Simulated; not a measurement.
# Ge2BaAl2, PBE: a self-consistent calculation at fixed positions

Program: an electronic-structure code (development build), plane waves with its own PAW datasets. The cell is a known structure type with other elements put in, at an estimated volume, with no exact symmetry. It was generated, and needn't be a real material.

## Input

Lengths are in Å, energies in eV and positions fractional. Keys for the starting density, mixing and convergence are left out.

```yaml
crystal:
  lattice:
    - [-0.0515111, 4.05928974, -0.02942968]
    - [4.16807257, -0.0515111, -0.00604668]
    - [2.06800006, 2.05119229, -6.53561142]
  atoms:
    - { symbol: Ge, position: [0.317286, 0.3408, 0.239358] }
    - { symbol: Ge, position: [0.598541, 0.619763, 0.761216] }
    - { symbol: Ba, position: [0.993567, 0.991566, 0.999894] }
    - { symbol: Al, position: [0.801324, 0.283474, 0.473203] }
    - { symbol: Al, position: [0.243011, 0.769526, 0.471925] }
kpoints:
  mp_grid: { grid: [5, 5, 3], shift: [0.5, 0.0, 0.0] }
magnetization:
  spin_polarized: false
scf:
  occupations: { method: fermi_dirac }
  lower_state_search: "off"
hamiltonian:
  pseudopotentials: { kind: paw }
  xc: pbe
basis:
  ecutwfc: 420
```

## Result

- Free energy: -15615.3383 eV per cell, -3123.0677 eV per atom (its zero depends on the PAW datasets)
- Energy extrapolated to zero smearing: -15615.3171 eV per cell
- Valence electrons: 44
- k-points at the start of the run: 38
- Spin: not polarised

Electrons near each atom are the smooth valence density's integral over a sphere (radii in Å: Ge 1.40, Ba 1.40, Al 1.40). The spheres may overlap, only waves up to 11 Å⁻¹ are summed, and the values aren't ionic charges.

| Atom | Electrons |
|---|---|
| Ge 1 | 13.24 |
| Ge 2 | 12.91 |
| Ba 3 | 7.45 |
| Al 4 | 2.19 |
| Al 5 | 2.12 |

Long-wave Fourier components of the smooth valence density, as its integral over the cell times exp(-iG·r), in electrons:

| h k l | d, Å | Re | Im |
|---|---|---|---|
| 0 0 1 | 6.517 | 5.22 | -0.72 |
| 0 1 1 | 3.973 | -12.7 | -1.92 |
| 0 1 0 | 3.966 | -9.11 | -1.49 |
| 1 0 1 | 3.891 | -12.8 | -4.50 |
| 1 0 0 | 3.859 | -8.07 | -3.54 |
| 0 0 2 | 3.259 | -15.0 | 0.52 |
| 0 1 2 | 3.012 | 13.6 | 1.47 |
| 0 1 -1 | 3.003 | 17.4 | 1.91 |
| 1 0 2 | 2.987 | 13.4 | 2.85 |
| 1 -1 0 | 2.944 | 21.4 | 2.65 |
| 1 0 -1 | 2.944 | 16.6 | 3.89 |
| 1 1 1 | 2.872 | 19.2 | 7.34 |
| 1 -1 1 | 2.692 | 4.60 | 0.22 |
| 1 -1 -1 | 2.675 | 4.22 | 0.08 |

This state isn't known to be the ground state.
